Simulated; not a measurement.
# O6CaSr2Mo, a composed functional: a self-consistent calculation at fixed positions

Program: an electronic-structure code (development build), plane waves with its own PAW datasets. The cell is a known structure type with other elements put in, at an estimated volume. It was generated, and needn't be a real material.

## Input

Lengths are in Å, energies in eV and positions fractional. Keys for the starting density, mixing and convergence are left out.

```yaml
crystal:
  lattice:
    - [0.0, 5.740186, 0.0]
    - [5.740186, 0.0, 0.0]
    - [2.870093, 2.870093, -4.06411]
  atoms:
    - { symbol: O, position: [0.275, 0.211, 0.0] }
    - { symbol: O, position: [0.211, 0.725, 0.0] }
    - { symbol: O, position: [0.725, 0.789, 0.0] }
    - { symbol: O, position: [0.789, 0.275, 0.0] }
    - { symbol: Ca, position: [0.5, 0.5, 0.0] }
    - { symbol: Sr, position: [0.75, 0.25, 0.5] }
    - { symbol: Sr, position: [0.25, 0.75, 0.5] }
    - { symbol: Mo, position: [0.0, 0.0, 0.0] }
    - { symbol: O, position: [0.223, 0.223, 0.554] }
    - { symbol: O, position: [0.777, 0.777, 0.446] }
kpoints:
  mp_grid: { grid: [2, 2, 3], shift: [0, 0, 0] }
magnetization:
  spin_polarized: false
scf:
  occupations: { method: fermi_dirac, width: 0.0351 }
hamiltonian:
  pseudopotentials: { kind: paw }
  xc: { preset: r2scan0, exx: 0.349 }
basis:
  ecutwfc: 500
```

## Result

The hybrid ran on the mesh above. Its free energy and density were then corrected to a 4×4×5 mesh, by adding the change that an r2SCAN run showed between the two meshes.

- Free energy: -17316.9137 eV per cell, -1731.6914 eV per atom (its zero depends on the PAW datasets)
- Valence electrons: 80
- k-points at the start of the run: 8
- Spin: not polarised

Electrons near each atom are the smooth valence density's integral over a sphere (radii in Å: O 0.95, Ca 1.40, Sr 1.40, Mo 1.40). The spheres may overlap, only waves up to 11 Å⁻¹ are summed, and the values aren't ionic charges.

| Atom | Electrons |
|---|---|
| O 1 | 5.78 |
| O 2 | 5.78 |
| O 3 | 5.78 |
| O 4 | 5.78 |
| Ca 5 | 9.18 |
| Sr 6 | 7.96 |
| Sr 7 | 7.96 |
| Mo 8 | 13.68 |
| O 9 | 5.84 |
| O 10 | 5.84 |

Long-wave Fourier components of the smooth valence density, as its integral over the cell times exp(-iG·r), in electrons:

| h k l | d, Å | Re | Im |
|---|---|---|---|
| 0 1 0 | 4.689 | 5.47 | 0.00 |
| 0 1 1 | 4.689 | 5.47 | 0.00 |
| 1 0 0 | 4.689 | 5.47 | 0.00 |
| 1 0 1 | 4.689 | 5.47 | 0.00 |
| 0 0 1 | 4.064 | 15.5 | 0.00 |
| 1 1 1 | 4.059 | 13.8 | 0.00 |
| 1 -1 0 | 4.059 | 13.8 | 0.00 |
| 1 1 0 | 2.872 | 12.2 | 0.00 |
| 1 1 2 | 2.872 | 12.2 | 0.00 |
| 1 -1 1 | 2.872 | 12.2 | 0.00 |
| 1 -1 -1 | 2.872 | 12.2 | 0.00 |
| 0 2 1 | 2.870 | 13.8 | 0.00 |
| 2 0 1 | 2.870 | 13.8 | 0.00 |
| 0 1 2 | 2.450 | -2.09 | 0.00 |

This state isn't known to be the ground state.
